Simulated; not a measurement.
# N4Si2F12, a composed functional: a self-consistent calculation at fixed positions

Program: an electronic-structure code (development build), plane waves with its own PAW datasets. The cell is disordered. It was generated, and needn't be a real material.

## Input

Lengths are in Å, energies in eV and positions fractional. Keys for the starting density, mixing and convergence are left out.

```yaml
crystal:
  lattice:
    - [5.178815, -0.127566, -0.178043]
    - [-0.310595, 7.635288, -0.333539]
    - [-0.818133, 1.948034, 7.446404]
  atoms:
    - { symbol: "N", position: [0.791714, 0.607053, 0.641124] }
    - { symbol: "N", position: [0.519092, 0.796887, 0.190116] }
    - { symbol: "N", position: [0.222835, 0.049024, 0.222914] }
    - { symbol: "N", position: [0.882952, 0.269156, 0.263225] }
    - { symbol: Si, position: [0.335127, 0.618334, 0.833646] }
    - { symbol: Si, position: [0.121115, 0.258734, 0.633414] }
    - { symbol: F, position: [0.958915, 0.794938, 0.373913] }
    - { symbol: F, position: [0.701163, 0.00112, 0.453446] }
    - { symbol: F, position: [0.567053, 0.316648, 0.45536] }
    - { symbol: F, position: [0.654714, 0.294436, 0.76747] }
    - { symbol: F, position: [0.292926, 0.929151, 0.552272] }
    - { symbol: F, position: [0.038591, 0.300773, 0.974414] }
    - { symbol: F, position: [0.7148, 0.994854, 0.926624] }
    - { symbol: F, position: [0.955428, 0.89174, 0.732774] }
    - { symbol: F, position: [0.303772, 0.592264, 0.432] }
    - { symbol: F, position: [0.49465, 0.268215, 0.037338] }
    - { symbol: F, position: [0.876292, 0.600816, 0.170504] }
    - { symbol: F, position: [0.290421, 0.443014, 0.192491] }
kpoints:
  mp_grid: { grid: [4, 3, 3], shift: [0.0, 0.5, 0.0] }
magnetization:
  spin_polarized: false
scf:
  occupations: { method: gaussian, width: 0.2311 }
  lower_state_search: "off"
hamiltonian:
  pseudopotentials: { kind: paw }
  xc: { exchange: { pbe: 0.25, rpw86: 0.75 }, correlation: pbe }
basis:
  ecutwfc: 420
```

## Result

- Free energy: -12544.0717 eV per cell, -696.8929 eV per atom (its zero depends on the PAW datasets)
- Energy extrapolated to zero smearing: -12543.6674 eV per cell
- Valence electrons: 112
- k-points at the start of the run: 19
- Spin: not polarised

Electrons near each atom are the smooth valence density's integral over a sphere (radii in Å: N 1.02, Si 1.40, F 0.96). The spheres may overlap, only waves up to 11 Å⁻¹ are summed, and the values aren't ionic charges.

| Atom | Electrons |
|---|---|
| N 1 | 3.94 |
| N 2 | 3.83 |
| N 3 | 3.83 |
| N 4 | 3.84 |
| Si 5 | 2.10 |
| Si 6 | 2.07 |
| F 7 | 6.33 |
| F 8 | 6.35 |
| F 9 | 6.41 |
| F 10 | 6.42 |
| F 11 | 6.41 |
| F 12 | 6.43 |
| F 13 | 6.37 |
| F 14 | 6.41 |
| F 15 | 6.40 |
| F 16 | 6.38 |
| F 17 | 6.38 |
| F 18 | 6.37 |

Long-wave Fourier components of the smooth valence density, as its integral over the cell times exp(-iG·r), in electrons:

| h k l | d, Å | Re | Im |
|---|---|---|---|
| 0 0 1 | 7.493 | -6.62 | -10.7 |
| 0 1 0 | 7.468 | 1.10 | -6.22 |
| 0 1 1 | 5.940 | -2.62 | -5.36 |
| 1 0 0 | 5.126 | -0.37 | 8.17 |
| 0 1 -1 | 4.815 | -7.86 | -24.1 |
| 1 0 -1 | 4.524 | 12.0 | 1.90 |
| 1 -1 0 | 4.295 | -0.29 | -4.20 |
| 1 -1 -1 | 4.166 | -2.28 | 10.4 |
| 1 1 0 | 4.161 | 4.59 | 19.7 |
| 1 0 1 | 3.988 | -6.98 | 3.88 |
| 0 0 2 | 3.747 | 2.88 | 1.46 |
| 0 2 0 | 3.734 | -2.82 | 15.2 |
| 0 1 2 | 3.667 | 8.15 | -0.73 |
| 0 2 1 | 3.658 | -13.8 | -0.46 |

This state isn't known to be the ground state.
